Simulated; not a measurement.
# Ru4As4Te4, a composed functional: a self-consistent calculation at fixed positions

Program: an electronic-structure code (development build), plane waves with its own PAW datasets. The cell is a known structure type with other elements put in, at an estimated volume. It was generated, and needn't be a real material.

## Input

Lengths are in Å, energies in eV and positions fractional. Keys for the starting density, mixing and convergence are left out.

```yaml
crystal:
  lattice:
    - [7.14988928, 0.0, 0.0]
    - [0.0, 3.83923422, 0.0]
    - [0.0, 0.0, 9.37610372]
  atoms:
    - { symbol: Ru, position: [0.22995, 0.25, 0.34109] }
    - { symbol: Ru, position: [0.27005, 0.75, 0.84109] }
    - { symbol: Ru, position: [0.72995, 0.25, 0.15891] }
    - { symbol: Ru, position: [0.77005, 0.75, 0.65891] }
    - { symbol: As, position: [0.09664, 0.25, 0.03949] }
    - { symbol: As, position: [0.40336, 0.75, 0.53949] }
    - { symbol: As, position: [0.59664, 0.25, 0.46051] }
    - { symbol: As, position: [0.90336, 0.75, 0.96051] }
    - { symbol: Te, position: [0.08512, 0.25, 0.64832] }
    - { symbol: Te, position: [0.41488, 0.75, 0.14832] }
    - { symbol: Te, position: [0.58512, 0.25, 0.85168] }
    - { symbol: Te, position: [0.91488, 0.75, 0.35168] }
kpoints:
  mp_grid: { grid: [3, 5, 2], shift: [0.0, 0.5, 0.0] }
magnetization:
  spin_polarized: false
scf:
  occupations: { method: fermi_dirac }
  lower_state_search: "off"
hamiltonian:
  pseudopotentials: { kind: paw }
  xc: { exchange: r2scan, correlation: pbe }
basis:
  ecutwfc: 500
```

## Result

- Free energy: -70988.1616 eV per cell, -5915.6801 eV per atom (its zero depends on the PAW datasets)
- Energy extrapolated to zero smearing: -70987.9626 eV per cell
- Valence electrons: 188
- k-points at the start of the run: 12
- Spin: not polarised

Electrons near each atom are the smooth valence density's integral over a sphere (radii in Å: Ru 1.40, As 1.40, Te 1.40). The spheres may overlap, only waves up to 11 Å⁻¹ are summed, and the values aren't ionic charges.

| Atom | Electrons |
|---|---|
| Ru 1 | 14.81 |
| Ru 2 | 14.81 |
| Ru 3 | 14.81 |
| Ru 4 | 14.81 |
| As 5 | 14.04 |
| As 6 | 14.04 |
| As 7 | 14.04 |
| As 8 | 14.04 |
| Te 9 | 14.01 |
| Te 10 | 14.01 |
| Te 11 | 14.01 |
| Te 12 | 14.01 |

Long-wave Fourier components of the smooth valence density, as its integral over the cell times exp(-iG·r), in electrons:

| h k l | d, Å | Re | Im |
|---|---|---|---|
| 1 0 1 | 5.685 | 10.5 | 0.00 |
| 1 0 -1 | 5.685 | 10.5 | 0.00 |
| 0 0 2 | 4.688 | 8.01 | 0.00 |
| 1 0 2 | 3.921 | 7.78 | 0.00 |
| 1 0 -2 | 3.921 | -7.78 | 0.00 |
| 2 0 0 | 3.575 | -7.03 | 0.00 |
| 0 1 1 | 3.553 | -13.9 | 0.00 |
| 0 1 -1 | 3.553 | 13.9 | 0.00 |
| 2 0 1 | 3.340 | 9.93 | 0.00 |
| 2 0 -1 | 3.340 | -9.93 | 0.00 |
| 1 1 1 | 3.182 | 10.7 | 0.00 |
| 1 1 -1 | 3.182 | 10.7 | 0.00 |
| 1 -1 1 | 3.182 | -10.7 | 0.00 |
| 1 -1 -1 | 3.182 | -10.7 | 0.00 |

This state isn't known to be the ground state.
